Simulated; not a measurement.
# Ba4OSb2, r2SCAN: a self-consistent calculation at fixed positions

Program: an electronic-structure code (development build), plane waves with its own PAW datasets. The cell is strained, with displaced atoms. It was generated, and needn't be a real material.

## Input

Lengths are in Å, energies in eV and positions fractional. Keys for the starting density, mixing and convergence are left out.

```yaml
crystal:
  lattice:
    - [-0.000342, 5.043753, -0.072858]
    - [4.842785, -0.000342, 0.021754]
    - [2.383067, 2.649492, -8.653109]
  atoms:
    - { symbol: Ba, position: [0.316223, 0.317813, 0.344991] }
    - { symbol: Ba, position: [0.670339, 0.678231, 0.65548] }
    - { symbol: O, position: [0.504103, 0.49891, 0.999832] }
    - { symbol: Sb, position: [0.144137, 0.124726, 0.720852] }
    - { symbol: Sb, position: [0.862495, 0.89022, 0.274644] }
    - { symbol: Ba, position: [0.515597, 0.982172, 0.999002] }
    - { symbol: Ba, position: [0.996758, 0.536543, 0.996471] }
kpoints:
  mp_grid: { grid: [4, 4, 2], shift: [0.0, 0.0, 0.0] }
magnetization:
  spin_polarized: false
scf:
  occupations: { method: fermi_dirac }
  lower_state_search: "off"
hamiltonian:
  pseudopotentials: { kind: paw }
  xc: r2scan
basis:
  ecutwfc: 500
```

## Result

- Free energy: -37432.9676 eV per cell, -5347.5668 eV per atom (its zero depends on the PAW datasets)
- Energy extrapolated to zero smearing: -37432.9654 eV per cell
- Valence electrons: 76
- k-points at the start of the run: 20
- Spin: not polarised

Electrons near each atom are the smooth valence density's integral over a sphere (radii in Å: Ba 1.40, O 0.95, Sb 1.40). The spheres may overlap, only waves up to 11 Å⁻¹ are summed, and the values aren't ionic charges.

| Atom | Electrons |
|---|---|
| Ba 1 | 7.39 |
| Ba 2 | 7.39 |
| O 3 | 5.74 |
| Sb 4 | 13.35 |
| Sb 5 | 13.33 |
| Ba 6 | 7.56 |
| Ba 7 | 7.52 |

Long-wave Fourier components of the smooth valence density, as the integral over the cell of the density times exp(-iG·r), in electrons:

| h k l | d, Å | Re | Im |
|---|---|---|---|
| 0 0 1 | 8.625 | 8.72 | 0.19 |
| 1 0 1 | 4.878 | 4.31 | 0.64 |
| 1 0 0 | 4.802 | 4.37 | 0.33 |
| 0 1 0 | 4.673 | 7.23 | 1.15 |
| 0 1 1 | 4.652 | 1.27 | 1.46 |
| 0 0 2 | 4.312 | -9.17 | -0.26 |
| 1 0 2 | 3.847 | -13.9 | 1.13 |
| 1 0 -1 | 3.737 | -14.1 | 1.70 |
| 0 1 -1 | 3.720 | -12.2 | 2.82 |
| 0 1 2 | 3.688 | -15.1 | 1.88 |
| 1 1 1 | 3.493 | 25.1 | 0.02 |
| 1 -1 0 | 3.493 | 25.2 | 0.44 |
| 1 -1 1 | 3.268 | -7.80 | -0.57 |
| 1 1 2 | 3.253 | -12.3 | 0.52 |

This state isn't known to be the ground state.
